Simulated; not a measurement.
# Co2F12Pt2, PBEsol: a self-consistent calculation at fixed positions

Program: an electronic-structure code (development build), plane waves with its own PAW datasets. The cell is a known structure type with other elements put in, at an estimated volume. It was generated, and needn't be a real material.

## Input

Lengths are in Å, energies in eV and positions fractional. Keys for the starting density, mixing and convergence are left out.

```yaml
crystal:
  lattice:
    - [2.46804823, 1.42493008, 4.56563759]
    - [-2.46804723, 4.27478925, 0.0]
    - [7.40414269, -1.42493008, -4.56563759]
  atoms:
    - { symbol: Co, position: [0.0, 0.5, 0.5], spin: 3.0 }
    - { symbol: Co, position: [0.5, 0.5, 0.0], spin: 3.0 }
    - { symbol: F, position: [0.4965, 0.118, 0.7455], spin: 0.0 }
    - { symbol: F, position: [0.9965, 0.118, 0.2455], spin: 0.0 }
    - { symbol: F, position: [0.3165, 0.373, 0.5655], spin: 0.0 }
    - { symbol: F, position: [0.8165, 0.373, 0.0655], spin: 0.0 }
    - { symbol: F, position: [0.189, 0.758, 0.438], spin: 0.0 }
    - { symbol: F, position: [0.689, 0.758, 0.938], spin: 0.0 }
    - { symbol: F, position: [0.0035, 0.882, 0.7545], spin: 0.0 }
    - { symbol: F, position: [0.5035, 0.882, 0.2545], spin: 0.0 }
    - { symbol: F, position: [0.1835, 0.627, 0.9345], spin: 0.0 }
    - { symbol: F, position: [0.6835, 0.627, 0.4345], spin: 0.0 }
    - { symbol: F, position: [0.311, 0.242, 0.062], spin: 0.0 }
    - { symbol: F, position: [0.811, 0.242, 0.562], spin: 0.0 }
    - { symbol: Pt, position: [0.0, 0.0, 0.0], spin: 0.0 }
    - { symbol: Pt, position: [0.5, 0.0, 0.5], spin: 0.0 }
kpoints:
  mp_grid: { grid: [4, 5, 3], shift: [0.0, 0.5, 0.5] }
magnetization:
  spin_polarized: true
scf:
  occupations: { method: fermi_dirac }
hamiltonian:
  pseudopotentials: { kind: paw }
  xc: pbesol
basis:
  ecutwfc: 420
```

## Result

- Free energy: -44548.7794 eV per cell, -2784.2987 eV per atom (its zero depends on the PAW datasets)
- Energy extrapolated to zero smearing: -44548.6734 eV per cell
- Valence electrons: 154
- k-points at the start of the run: 31
- Spin: collinear
- Total spin moment of the cell: about 6.0 μB

Electrons near each atom are the smooth valence density's integral over a sphere (radii in Å: Co 1.39, F 0.96, Pt 1.40). The spheres may overlap, only waves up to 11 Å⁻¹ are summed, and the values aren't ionic charges. The spin moments are the program's own, from other spheres that don't overlap.

| Atom | Electrons | Spin moment, μB |
|---|---|---|
| Co 1 | 16.91 | 2.47 |
| Co 2 | 16.91 | 2.47 |
| F 3 | 6.75 | 0.05 |
| F 4 | 6.75 | 0.05 |
| F 5 | 6.75 | 0.05 |
| F 6 | 6.75 | 0.05 |
| F 7 | 6.75 | 0.05 |
| F 8 | 6.75 | 0.05 |
| F 9 | 6.75 | 0.05 |
| F 10 | 6.75 | 0.05 |
| F 11 | 6.75 | 0.05 |
| F 12 | 6.75 | 0.05 |
| F 13 | 6.75 | 0.05 |
| F 14 | 6.75 | 0.05 |
| Pt 15 | 17.98 | 0.03 |
| Pt 16 | 17.98 | 0.03 |

Long-wave Fourier components of the smooth valence density, as its integral over the cell times exp(-iG·r), in electrons:

| h k l | d, Å | Re | Im |
|---|---|---|---|
| 1 0 -1 | 4.566 | -0.62 | 0.00 |
| 0 1 0 | 4.081 | 0.52 | 0.00 |
| 1 0 1 | 4.081 | 0.52 | 0.00 |
| 0 1 -2 | 4.081 | 0.52 | 0.00 |
| 1 1 -1 | 3.626 | 60.4 | 0.00 |
| 0 0 2 | 3.626 | 60.4 | 0.00 |
| 1 -1 1 | 3.626 | 60.4 | 0.00 |
| 1 -1 -1 | 2.672 | 34.4 | 0.00 |
| 2 0 0 | 2.672 | 34.4 | 0.00 |
| 1 1 -3 | 2.672 | 34.4 | 0.00 |
| 1 1 1 | 2.468 | 12.5 | 0.00 |
| 0 2 -2 | 2.468 | 12.5 | 0.00 |
| 1 -1 3 | 2.468 | 12.5 | 0.00 |
| 2 1 -2 | 2.306 | -6.96 | 0.00 |

This state isn't known to be the ground state.
